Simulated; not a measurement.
# Ir3Ag3As3, a composed functional: a self-consistent calculation at fixed positions

Program: an electronic-structure code (development build), plane waves with its own PAW datasets. The cell is a known structure type with other elements put in, at an estimated volume. It was generated, and needn't be a real material.

## Input

Lengths are in Å, energies in eV and positions fractional. Keys for the starting density, mixing and convergence are left out.

```yaml
crystal:
  lattice:
    - [6.824402, 0.0, 0.0]
    - [-3.412201, 5.91011, 0.0]
    - [0.0, 0.0, 3.974487]
  atoms:
    - { symbol: Ir, position: [0.261, 0.0, 0.0] }
    - { symbol: Ir, position: [0.739, 0.739, 0.0] }
    - { symbol: Ir, position: [0.0, 0.261, 0.0] }
    - { symbol: Ag, position: [0.588, 0.0, 0.5] }
    - { symbol: Ag, position: [0.412, 0.412, 0.5] }
    - { symbol: Ag, position: [0.0, 0.588, 0.5] }
    - { symbol: As, position: [0.0, 0.0, 0.5] }
    - { symbol: As, position: [0.3333, 0.6667, 0.0] }
    - { symbol: As, position: [0.6667, 0.3333, 0.0] }
kpoints:
  mp_grid: { grid: [3, 3, 5], shift: [0.0, 0.0, 0.5] }
magnetization:
  spin_polarized: false
scf:
  occupations: { method: fermi_dirac, width: 0.0127 }
  lower_state_search: "off"
hamiltonian:
  pseudopotentials: { kind: paw }
  xc:
    exchange: { pbe: { weight: 1.0, kappa: 0.704, mu: 0.1124 } }
    correlation: pbesol
basis:
  ecutwfc: 420
```

## Result

- Free energy: -72294.5208 eV per cell, -8032.7245 eV per atom (its zero depends on the PAW datasets)
- Energy extrapolated to zero smearing: -72294.5174 eV per cell
- Valence electrons: 153
- k-points at the start of the run: 12
- Spin: not polarised

Electrons near each atom are the smooth valence density's integral over a sphere (radii in Å: Ir 1.40, Ag 1.40, As 1.40). The spheres may overlap, only waves up to 11 Å⁻¹ are summed, and the values aren't ionic charges.

| Atom | Electrons |
|---|---|
| Ir 1 | 15.84 |
| Ir 2 | 15.85 |
| Ir 3 | 15.84 |
| Ag 4 | 17.99 |
| Ag 5 | 17.99 |
| Ag 6 | 17.99 |
| As 7 | 14.14 |
| As 8 | 14.12 |
| As 9 | 14.12 |

Long-wave Fourier components of the smooth valence density, as its integral over the cell times exp(-iG·r), in electrons:

| h k l | d, Å | Re | Im |
|---|---|---|---|
| 0 1 0 | 5.910 | 0.75 | 0.00 |
| 1 0 0 | 5.910 | 0.75 | 0.00 |
| 1 -1 0 | 5.910 | 0.74 | 0.00 |
| 0 0 1 | 3.974 | 4.24 | 0.00 |
| 1 1 0 | 3.412 | 2.50 | 2.83 |
| 2 -1 0 | 3.412 | 2.50 | -2.83 |
| 1 -2 0 | 3.412 | 2.50 | 2.83 |
| 0 1 1 | 3.298 | -2.41 | 0.00 |
| 0 1 -1 | 3.298 | -2.41 | 0.00 |
| 1 0 1 | 3.298 | -2.41 | 0.00 |
| 1 0 -1 | 3.298 | -2.41 | 0.00 |
| 1 -1 1 | 3.298 | -2.42 | 0.00 |
| 1 -1 -1 | 3.298 | -2.42 | 0.00 |
| 0 2 0 | 2.955 | 14.0 | 0.00 |

This state isn't known to be the ground state.
